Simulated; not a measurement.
# ErAg, a composed functional: a self-consistent calculation at fixed positions

Program: an electronic-structure code (development build), plane waves with its own PAW datasets. The cell is a known structure type with other elements put in, at an estimated volume. It was generated, and needn't be a real material.

## Input

Lengths are in Å, energies in eV and positions fractional. Keys for the starting density, mixing and convergence are left out.

```yaml
crystal:
  lattice:
    - [3.58008948, 0.0, 0.0]
    - [0.0, 3.58008948, 0.0]
    - [0.0, 0.0, 3.58008948]
  atoms:
    - { symbol: Er, position: [0.5, 0.5, 0.5], spin: 3.0 }
    - { symbol: Ag, position: [0.0, 0.0, 0.0] }
kpoints:
  mp_grid: { grid: [5, 5, 5], shift: [0, 0, 0] }
magnetization:
  spin_polarized: true
scf:
  occupations: { method: fermi_dirac, width: 0.0265 }
hamiltonian:
  pseudopotentials: { kind: paw }
  xc:
    exchange: pbe
    correlation: pbe
    exx: [{ coeff: 0.388, omega: 0.794 }, { coeff: 0.1 }]
basis:
  ecutwfc: 420
```

## Result

- Free energy: -19682.7001 eV per cell, -9841.3501 eV per atom (its zero depends on the PAW datasets)
- Energy extrapolated to zero smearing: -19682.6994 eV per cell
- Valence electrons: 41
- k-points at the start of the run: 10
- Spin: collinear
- Total spin moment of the cell: about 3.1 μB

Electrons near each atom are the smooth valence density's integral over a sphere (radii in Å: Er 1.40, Ag 1.40). The spheres may overlap, only waves up to 11 Å⁻¹ are summed, and the values aren't ionic charges. The spin moments are the program's own, from other spheres that don't overlap.

| Atom | Electrons | Spin moment, μB |
|---|---|---|
| Er 1 | 19.72 | 3.04 |
| Ag 2 | 18.21 | 0.00 |

Long-wave Fourier components of the smooth valence density, as its integral over the cell times exp(-iG·r), in electrons:

| h k l | d, Å | Re | Im |
|---|---|---|---|
| 0 0 1 | 3.580 | -1.65 | 0.00 |
| 0 1 0 | 3.580 | -1.66 | 0.00 |
| 1 0 0 | 3.580 | -1.65 | 0.00 |
| 0 1 1 | 2.531 | 23.6 | 0.00 |
| 0 1 -1 | 2.531 | 23.6 | 0.00 |
| 1 0 1 | 2.531 | 23.6 | 0.00 |
| 1 0 -1 | 2.531 | 23.6 | 0.00 |
| 1 1 0 | 2.531 | 23.6 | 0.00 |
| 1 -1 0 | 2.531 | 23.6 | 0.00 |
| 1 1 1 | 2.067 | -1.92 | 0.00 |
| 1 1 -1 | 2.067 | -1.92 | 0.00 |
| 1 -1 1 | 2.067 | -1.92 | 0.00 |
| 1 -1 -1 | 2.067 | -1.92 | 0.00 |
| 0 0 2 | 1.790 | 15.8 | 0.00 |

This state isn't known to be the ground state. An open f shell has many self-consistent states, and a run often ends in a higher one.
